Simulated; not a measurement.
# Co2C8Br4Cu2, a composed functional: a self-consistent calculation at fixed positions

Program: an electronic-structure code (development build), plane waves with its own PAW datasets. The cell is disordered. It was generated, and needn't be a real material.

## Input

Lengths are in Å, energies in eV and positions fractional. Keys for the starting density, mixing and convergence are left out.

```yaml
crystal:
  lattice:
    - [7.396418, -0.732669, -1.258593]
    - [-0.504195, 7.969214, -0.119303]
    - [0.01305, 1.066544, 6.915182]
  atoms:
    - { symbol: Co, position: [0.758261, 0.556156, 0.355299] }
    - { symbol: Co, position: [0.974184, 0.205468, 0.017097] }
    - { symbol: C, position: [0.548273, 0.582114, 0.663082] }
    - { symbol: C, position: [0.30372, 0.364309, 0.800082] }
    - { symbol: C, position: [0.1726, 0.544937, 0.983132] }
    - { symbol: C, position: [0.829029, 0.529961, 0.961513] }
    - { symbol: C, position: [0.51674, 0.719389, 0.029317] }
    - { symbol: C, position: [0.241871, 0.133598, 0.385376] }
    - { symbol: C, position: [0.361991, 0.531213, 0.323847] }
    - { symbol: C, position: [0.931763, 0.906017, 0.36943] }
    - { symbol: Br, position: [0.792473, 0.874333, 0.792926] }
    - { symbol: Br, position: [0.947737, 0.217671, 0.536688] }
    - { symbol: Cu, position: [0.545118, 0.20645, 0.150096] }
    - { symbol: Cu, position: [0.205728, 0.870724, 0.122975] }
    - { symbol: Br, position: [0.562588, 0.209791, 0.662752] }
    - { symbol: Br, position: [0.186686, 0.682452, 0.580565] }
kpoints:
  mp_grid: { grid: [3, 3, 3], shift: [0.0, 0.5, 0.5] }
magnetization:
  spin_polarized: false
scf:
  occupations: { method: fermi_dirac, width: 0.0107 }
  lower_state_search: "off"
hamiltonian:
  pseudopotentials: { kind: paw }
  xc: { exchange: { rpw86: 0.27, slater: 0.73 }, correlation: pbe }
basis:
  ecutwfc: 420
```

## Result

- Free energy: -35914.1549 eV per cell, -2244.6347 eV per atom (its zero depends on the PAW datasets)
- Energy extrapolated to zero smearing: -35914.1503 eV per cell
- Valence electrons: 132
- k-points at the start of the run: 14
- Spin: not polarised

Electrons near each atom are the smooth valence density's integral over a sphere (radii in Å: Co 1.39, C 1.06, Br 1.40, Cu 1.40). The spheres may overlap, only waves up to 11 Å⁻¹ are summed, and the values aren't ionic charges.

| Atom | Electrons |
|---|---|
| Co 1 | 15.63 |
| Co 2 | 15.63 |
| C 3 | 2.81 |
| C 4 | 2.81 |
| C 5 | 2.87 |
| C 6 | 2.83 |
| C 7 | 2.80 |
| C 8 | 2.82 |
| C 9 | 2.81 |
| C 10 | 2.82 |
| Br 11 | 5.76 |
| Br 12 | 5.76 |
| Cu 13 | 17.75 |
| Cu 14 | 17.77 |
| Br 15 | 5.77 |
| Br 16 | 5.73 |

Long-wave Fourier components of the smooth valence density, as its integral over the cell times exp(-iG·r), in electrons:

| h k l | d, Å | Re | Im |
|---|---|---|---|
| 0 1 0 | 7.838 | -0.18 | -11.8 |
| 1 0 0 | 7.350 | 4.62 | 3.95 |
| 0 0 1 | 6.841 | 19.9 | -27.3 |
| 1 -1 0 | 5.765 | -4.80 | -20.7 |
| 0 1 1 | 5.468 | 16.2 | -13.9 |
| 1 0 -1 | 5.463 | 6.03 | -15.8 |
| 1 1 0 | 5.032 | 19.9 | -9.03 |
| 1 -1 -1 | 4.945 | 19.2 | -2.89 |
| 0 1 -1 | 4.889 | 17.9 | -7.46 |
| 1 0 1 | 4.650 | 3.00 | -7.17 |
| 1 1 -1 | 4.128 | 20.8 | 5.82 |
| 1 -1 1 | 4.016 | -41.6 | 12.6 |
| 1 1 1 | 3.983 | 0.12 | -9.99 |
| 0 2 0 | 3.919 | -19.1 | -15.5 |

This state isn't known to be the ground state.
